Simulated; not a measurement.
# TeO2Dy2, r2SCAN with spin-orbit coupling: a self-consistent calculation at fixed positions

Program: an electronic-structure code (development build), plane waves with its own PAW datasets. The cell is a known structure type with other elements put in, at an estimated volume. It was generated, and needn't be a real material.

## Input

Lengths are in Å, energies in eV and positions fractional. Keys for the starting density, mixing and convergence are left out.

```yaml
crystal:
  lattice:
    - [0.0, 3.926209, 0.0]
    - [3.926209, 0.0, 0.0]
    - [1.963105, 1.963105, -6.206937]
  atoms:
    - { symbol: Te, position: [0.0, 0.0, 0.0] }
    - { symbol: O, position: [0.25, 0.75, 0.5] }
    - { symbol: O, position: [0.75, 0.25, 0.5] }
    - { symbol: Dy, position: [0.33894, 0.33894, 0.32212], spin: 5, spin_axis: [0.28871, 0.28871, -0.91285] }
    - { symbol: Dy, position: [0.66106, 0.66106, 0.67788], spin: -5, spin_axis: [0.28871, 0.28871, -0.91285] }
kpoints:
  mp_grid: { grid: [5, 5, 3], shift: [0.5, 0.5, 0.0] }
magnetization:
  noncollinear: true
  spin_orbit: true
scf:
  occupations: { method: fermi_dirac, width: 0.0571 }
hamiltonian:
  pseudopotentials: { kind: paw_fr }
  xc: r2scan
basis:
  ecutwfc: 500
```

## Result

- Free energy: -29326.8667 eV per cell, -5865.3733 eV per atom (its zero depends on the PAW datasets)
- Energy extrapolated to zero smearing: -29326.8666 eV per cell
- Valence electrons: 68
- k-points at the start of the run: 40
- Spin: spinor wavefunctions
- Total spin moment of the cell: about (0.0, 0.0, 0.0) μB

Electrons near each atom are the smooth valence density's integral over a sphere (radii in Å: Te 1.40, O 0.95, Dy 1.40). The spheres may overlap, only waves up to 11 Å⁻¹ are summed, and the values aren't ionic charges. The spin moments are the program's own, under a smooth weight round each atom that overlaps its neighbours', so an atom can show some of a neighbour's spin and they needn't add up to the total.

| Atom | Electrons | Spin moment (x, y, z), μB |
|---|---|---|
| Te 1 | 14.23 | 0.00, 0.00, 0.00 |
| O 2 | 5.79 | 0.00, 0.00, 0.00 |
| O 3 | 5.79 | 0.00, 0.00, 0.00 |
| Dy 4 | 17.81 | 1.37, 1.37, -4.35 |
| Dy 5 | 17.81 | -1.37, -1.37, 4.35 |

Long-wave Fourier components of the smooth valence density, as its integral over the cell times exp(-iG·r), in electrons:

| h k l | d, Å | Re | Im |
|---|---|---|---|
| 0 0 1 | 6.207 | -12.7 | 0.00 |
| 0 1 1 | 3.743 | -3.94 | 0.00 |
| 1 0 1 | 3.743 | -3.94 | 0.00 |
| 0 1 0 | 3.743 | -3.94 | 0.00 |
| 1 0 0 | 3.743 | -3.94 | 0.00 |
| 0 0 2 | 3.103 | 3.26 | 0.00 |
| 0 1 2 | 2.848 | 33.0 | 0.00 |
| 1 0 2 | 2.848 | 33.0 | 0.00 |
| 0 1 -1 | 2.848 | 33.0 | 0.00 |
| 1 0 -1 | 2.848 | 33.0 | 0.00 |
| 1 -1 0 | 2.776 | 23.7 | 0.00 |
| 1 1 1 | 2.776 | 23.7 | 0.00 |
| 1 1 2 | 2.534 | 6.38 | 0.00 |
| 1 -1 1 | 2.534 | 6.39 | 0.00 |

A later search on this cell and these settings reached a state 6.1 meV per atom lower, so the state above isn't the ground state. An open f shell has many self-consistent states, and a run often ends in a higher one.
